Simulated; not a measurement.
# Y2F4Cu2, r2SCANh: a self-consistent calculation at fixed positions

Program: an electronic-structure code (development build), plane waves with its own PAW datasets. The cell is a known structure type with other elements put in, at an estimated volume. It was generated, and needn't be a real material.

## Input

Lengths are in Å, energies in eV and positions fractional. Keys for the starting density, mixing and convergence are left out.

```yaml
crystal:
  lattice:
    - [1.84778, 3.200445, 0.0]
    - [-1.84778, 3.200445, 0.0]
    - [0.0, 0.0, 11.908461]
  atoms:
    - { symbol: "Y", position: [0.0, 0.0, 0.0] }
    - { symbol: "Y", position: [0.0, 0.0, 0.5] }
    - { symbol: F, position: [0.3333, 0.3334, 0.0905] }
    - { symbol: F, position: [0.6666, 0.6667, 0.5905] }
    - { symbol: F, position: [0.3333, 0.3334, 0.4095] }
    - { symbol: F, position: [0.6667, 0.6667, 0.9095] }
    - { symbol: Cu, position: [0.3333, 0.3334, 0.25] }
    - { symbol: Cu, position: [0.6666, 0.6667, 0.75] }
kpoints:
  mp_grid: { grid: [4, 4, 1], shift: [0, 0, 0] }
magnetization:
  spin_polarized: false
scf:
  occupations: { method: gaussian, width: 0.0113 }
hamiltonian:
  pseudopotentials: { kind: paw }
  xc: r2scanh
basis:
  ecutwfc: 500
```

## Result

The hybrid ran on the mesh above. Its free energy and density were then corrected to a 6×6×2 mesh, by adding the change that an r2SCAN run showed between the two meshes.

- Free energy: -24220.5004 eV per cell, -3027.5625 eV per atom (its zero depends on the PAW datasets)
- Valence electrons: 88
- k-points at the start of the run: 10
- Spin: not polarised

Electrons near each atom are the smooth valence density's integral over a sphere (radii in Å: Y 1.40, F 0.96, Cu 1.40). The spheres may overlap, only waves up to 11 Å⁻¹ are summed, and the values aren't ionic charges.

| Atom | Electrons |
|---|---|
| Y 1 | 8.77 |
| Y 2 | 8.77 |
| F 3 | 6.79 |
| F 4 | 6.79 |
| F 5 | 6.79 |
| F 6 | 6.79 |
| Cu 7 | 18.58 |
| Cu 8 | 18.58 |

Long-wave Fourier components of the smooth valence density, as its integral over the cell times exp(-iG·r), in electrons:

| h k l | d, Å | Re | Im |
|---|---|---|---|
| 0 0 2 | 5.954 | -7.38 | 0.00 |
| 0 1 0 | 3.200 | -15.0 | 0.01 |
| 1 0 0 | 3.200 | -15.0 | -0.01 |
| 1 1 0 | 3.200 | -15.0 | 0.00 |
| 0 1 1 | 3.091 | -35.8 | 0.01 |
| 0 1 -1 | 3.091 | 35.8 | -0.01 |
| 1 0 1 | 3.091 | -35.8 | -0.01 |
| 1 0 -1 | 3.091 | 35.8 | 0.01 |
| 1 1 1 | 3.091 | 35.8 | 0.00 |
| 1 1 -1 | 3.091 | -35.8 | 0.00 |
| 0 0 4 | 2.977 | 25.8 | 0.00 |
| 0 1 2 | 2.819 | 19.4 | 0.00 |
| 0 1 -2 | 2.819 | 19.4 | 0.00 |
| 1 0 2 | 2.819 | 19.4 | 0.01 |

This state isn't known to be the ground state.
